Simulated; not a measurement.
# ZrSnB2O6, a composed functional: a self-consistent calculation at fixed positions

Program: an electronic-structure code (development build), plane waves with its own PAW datasets. The cell is a known structure type with other elements put in, then strained and with its atoms displaced. It was generated, and needn't be a real material.

## Input

Lengths are in Å, energies in eV and positions fractional. Keys for the starting density, mixing and convergence are left out.

```yaml
crystal:
  lattice:
    - [4.709615, 0.069357, 0.106341]
    - [-2.294742, 3.945949, -0.046854]
    - [0.073994, -2.645927, 5.136934]
  atoms:
    - { symbol: Zr, position: [0.005845, 0.007366, 0.99738] }
    - { symbol: Sn, position: [0.500004, 0.008597, 0.501877] }
    - { symbol: B, position: [0.243293, 0.489638, 0.733881] }
    - { symbol: B, position: [0.754763, 0.519022, 0.269537] }
    - { symbol: O, position: [0.518517, 0.476161, 0.736652] }
    - { symbol: O, position: [0.260916, 0.782274, 0.73081] }
    - { symbol: O, position: [0.944961, 0.199409, 0.728854] }
    - { symbol: O, position: [0.471891, 0.521871, 0.260327] }
    - { symbol: O, position: [0.741852, 0.214593, 0.258583] }
    - { symbol: O, position: [0.052903, 0.794309, 0.267696] }
kpoints:
  mp_grid: { grid: [3, 3, 2], shift: [0, 0, 0] }
magnetization:
  spin_polarized: false
scf:
  occupations: { method: cold, width: 0.1423 }
hamiltonian:
  pseudopotentials: { kind: paw }
  xc:
    exchange: hjs_pbesol
    correlation: pbesol
    exx: { coeff: 0.252, omega: 0.299 }
basis:
  ecutwfc: 420
```

## Result

The hybrid ran on the mesh above. Its free energy and density were then corrected to a 5×5×4 mesh, by adding the change that a PBEsol run showed between the two meshes.

- Free energy: -13808.5910 eV per cell, -1380.8591 eV per atom (its zero depends on the PAW datasets)
- Valence electrons: 68
- k-points at the start of the run: 10
- Spin: not polarised

Electrons near each atom are the smooth valence density's integral over a sphere (radii in Å: Zr 1.40, Sn 1.40, B 1.15, O 0.95). The spheres may overlap, only waves up to 11 Å⁻¹ are summed, and the values aren't ionic charges.

| Atom | Electrons |
|---|---|
| Zr 1 | 10.26 |
| Sn 2 | 13.05 |
| B 3 | 5.96 |
| B 4 | 5.81 |
| O 5 | 6.04 |
| O 6 | 6.07 |
| O 7 | 5.98 |
| O 8 | 6.01 |
| O 9 | 6.03 |
| O 10 | 5.99 |

Long-wave Fourier components of the smooth valence density, as its integral over the cell times exp(-iG·r), in electrons:

| h k l | d, Å | Re | Im |
|---|---|---|---|
| 0 0 1 | 5.137 | -5.62 | 0.22 |
| 1 0 0 | 4.006 | -3.13 | -0.53 |
| 0 1 -1 | 3.851 | -3.13 | -0.37 |
| 1 -1 0 | 3.836 | -2.64 | 0.00 |
| 1 -1 1 | 3.604 | 7.94 | 0.63 |
| 1 0 -1 | 3.563 | 7.74 | 0.13 |
| 0 1 0 | 3.539 | 8.40 | -0.72 |
| 1 0 1 | 2.867 | 19.8 | -0.10 |
| 0 1 -2 | 2.765 | 19.8 | -0.61 |
| 1 -1 -1 | 2.725 | 19.7 | 0.31 |
| 0 0 2 | 2.569 | -13.6 | -0.82 |
| 1 -1 2 | 2.486 | -0.09 | 0.04 |
| 0 1 1 | 2.439 | -0.69 | 0.19 |
| 1 0 -2 | 2.418 | -0.30 | -0.40 |

This state isn't known to be the ground state.
